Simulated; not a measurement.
# La2Mg4, PBE: a self-consistent calculation at fixed positions

Program: an electronic-structure code (development build), plane waves with its own PAW datasets. The cell is a known structure type with other elements put in, at an estimated volume. It was generated, and needn't be a real material.

## Input

Lengths are in Å, energies in eV and positions fractional. Keys for the starting density, mixing and convergence are left out.

```yaml
crystal:
  lattice:
    - [0.0, 4.404293, 4.404293]
    - [4.404293, 0.0, 4.404293]
    - [4.404293, 4.404293, 0.0]
  atoms:
    - { symbol: La, position: [0.0, 0.0, 0.0] }
    - { symbol: La, position: [0.25, 0.25, 0.25] }
    - { symbol: Mg, position: [0.625, 0.625, 0.625] }
    - { symbol: Mg, position: [0.125, 0.625, 0.625] }
    - { symbol: Mg, position: [0.625, 0.625, 0.125] }
    - { symbol: Mg, position: [0.625, 0.125, 0.625] }
kpoints:
  mp_grid: { grid: [4, 4, 4], shift: [0.0, 0.0, 0.0] }
magnetization:
  spin_polarized: false
scf:
  occupations: { method: gaussian, width: 0.0211 }
  lower_state_search: "off"
hamiltonian:
  pseudopotentials: { kind: paw }
  xc: pbe
basis:
  ecutwfc: 420
```

## Result

- Free energy: -20196.0892 eV per cell, -3366.0149 eV per atom (its zero depends on the PAW datasets)
- Energy extrapolated to zero smearing: -20196.0881 eV per cell
- Valence electrons: 62
- k-points at the start of the run: 8
- Spin: not polarised

Electrons near each atom are the smooth valence density's integral over a sphere (radii in Å: La 1.40, Mg 1.40). The spheres may overlap, only waves up to 11 Å⁻¹ are summed, and the values aren't ionic charges.

| Atom | Electrons |
|---|---|
| La 1 | 8.18 |
| La 2 | 8.18 |
| Mg 3 | 8.93 |
| Mg 4 | 8.93 |
| Mg 5 | 8.93 |
| Mg 6 | 8.93 |

Long-wave Fourier components of the smooth valence density, as its integral over the cell times exp(-iG·r), in electrons:

| h k l | d, Å | Re | Im |
|---|---|---|---|
| 0 0 1 | 5.086 | -4.80 | 4.80 |
| 0 1 0 | 5.086 | -4.80 | 4.80 |
| 1 0 0 | 5.086 | -4.80 | 4.80 |
| 1 1 1 | 5.086 | -4.80 | -4.80 |
| 0 1 -1 | 3.114 | 8.30 | 0.00 |
| 1 0 -1 | 3.114 | 8.30 | 0.00 |
| 1 1 2 | 3.114 | 8.30 | 0.00 |
| 1 2 1 | 3.114 | 8.30 | 0.00 |
| 1 -1 0 | 3.114 | 8.30 | 0.00 |
| 2 1 1 | 3.114 | 8.30 | 0.00 |
| 0 1 2 | 2.656 | 12.7 | 12.7 |
| 0 2 1 | 2.656 | 12.7 | 12.7 |
| 1 0 2 | 2.656 | 12.7 | 12.7 |
| 1 1 -1 | 2.656 | 12.7 | -12.7 |

This state isn't known to be the ground state.
